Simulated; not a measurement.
# Ba2C6NH3, a composed functional: a self-consistent calculation at fixed positions

Program: an electronic-structure code (development build), plane waves with its own PAW datasets. The cell is a known structure type with other elements put in, at an estimated volume. It was generated, and needn't be a real material.

## Input

Lengths are in Å, energies in eV and positions fractional. Keys for the starting density, mixing and convergence are left out.

```yaml
crystal:
  lattice:
    - [3.475449, 6.019653, 0.0]
    - [-3.475449, 6.019653, 0.0]
    - [0.0, 0.0, 3.827024]
  atoms:
    - { symbol: Ba, position: [0.3333, 0.3334, 0.0] }
    - { symbol: Ba, position: [0.6667, 0.6666, 0.0] }
    - { symbol: C, position: [0.1796, 0.0, 0.0] }
    - { symbol: C, position: [0.0, 0.8204, 0.0] }
    - { symbol: C, position: [0.8204, 0.1796, 0.0] }
    - { symbol: "N", position: [0.0, 0.0, 0.0] }
    - { symbol: C, position: [0.4486, 0.5514, 0.5] }
    - { symbol: C, position: [0.5514, 0.0, 0.5] }
    - { symbol: C, position: [0.0, 0.4486, 0.5] }
    - { symbol: H, position: [0.308161, 0.691839, 0.5] }
    - { symbol: H, position: [0.691839, 0.0, 0.5] }
    - { symbol: H, position: [0.0, 0.308161, 0.5] }
kpoints:
  mp_grid: { grid: [3, 3, 5], shift: [0.0, 0.0, 0.5] }
magnetization:
  spin_polarized: false
scf:
  occupations: { method: fermi_dirac, width: 0.0224 }
  lower_state_search: "off"
hamiltonian:
  pseudopotentials: { kind: paw }
  xc: { exchange: slater, correlation: pbe }
basis:
  ecutwfc: 420
```

## Result

- Free energy: -13246.1789 eV per cell, -1103.8482 eV per atom (its zero depends on the PAW datasets)
- Energy extrapolated to zero smearing: -13246.1607 eV per cell
- Valence electrons: 52
- k-points at the start of the run: 12
- Spin: not polarised

Electrons near each atom are the smooth valence density's integral over a sphere (radii in Å: Ba 1.40, C 1.06, N 1.02, H 0.66). The spheres may overlap, only waves up to 11 Å⁻¹ are summed, and the values aren't ionic charges.

| Atom | Electrons |
|---|---|
| Ba 1 | 7.42 |
| Ba 2 | 7.42 |
| C 3 | 4.11 |
| C 4 | 4.11 |
| C 5 | 4.11 |
| N 6 | 6.39 |
| C 7 | 3.64 |
| C 8 | 3.64 |
| C 9 | 3.64 |
| H 10 | 1.00 |
| H 11 | 1.00 |
| H 12 | 1.00 |

Long-wave Fourier components of the smooth valence density, as its integral over the cell times exp(-iG·r), in electrons:

| h k l | d, Å | Re | Im |
|---|---|---|---|
| 0 1 0 | 6.020 | 0.37 | 0.00 |
| 1 0 0 | 6.020 | 0.38 | 0.00 |
| 1 1 0 | 6.020 | 0.38 | 0.00 |
| 0 0 1 | 3.827 | 11.3 | 0.00 |
| 1 2 0 | 3.475 | 8.56 | 2.08 |
| 1 -1 0 | 3.475 | 8.56 | 2.08 |
| 2 1 0 | 3.475 | 8.56 | -2.08 |
| 0 1 1 | 3.230 | 6.03 | 0.00 |
| 0 1 -1 | 3.230 | 6.03 | 0.00 |
| 1 0 1 | 3.230 | 6.03 | 0.00 |
| 1 0 -1 | 3.230 | 6.03 | 0.00 |
| 1 1 1 | 3.230 | 6.03 | 0.00 |
| 1 1 -1 | 3.230 | 6.03 | 0.00 |
| 0 2 0 | 3.010 | 4.66 | 0.00 |

This state isn't known to be the ground state.
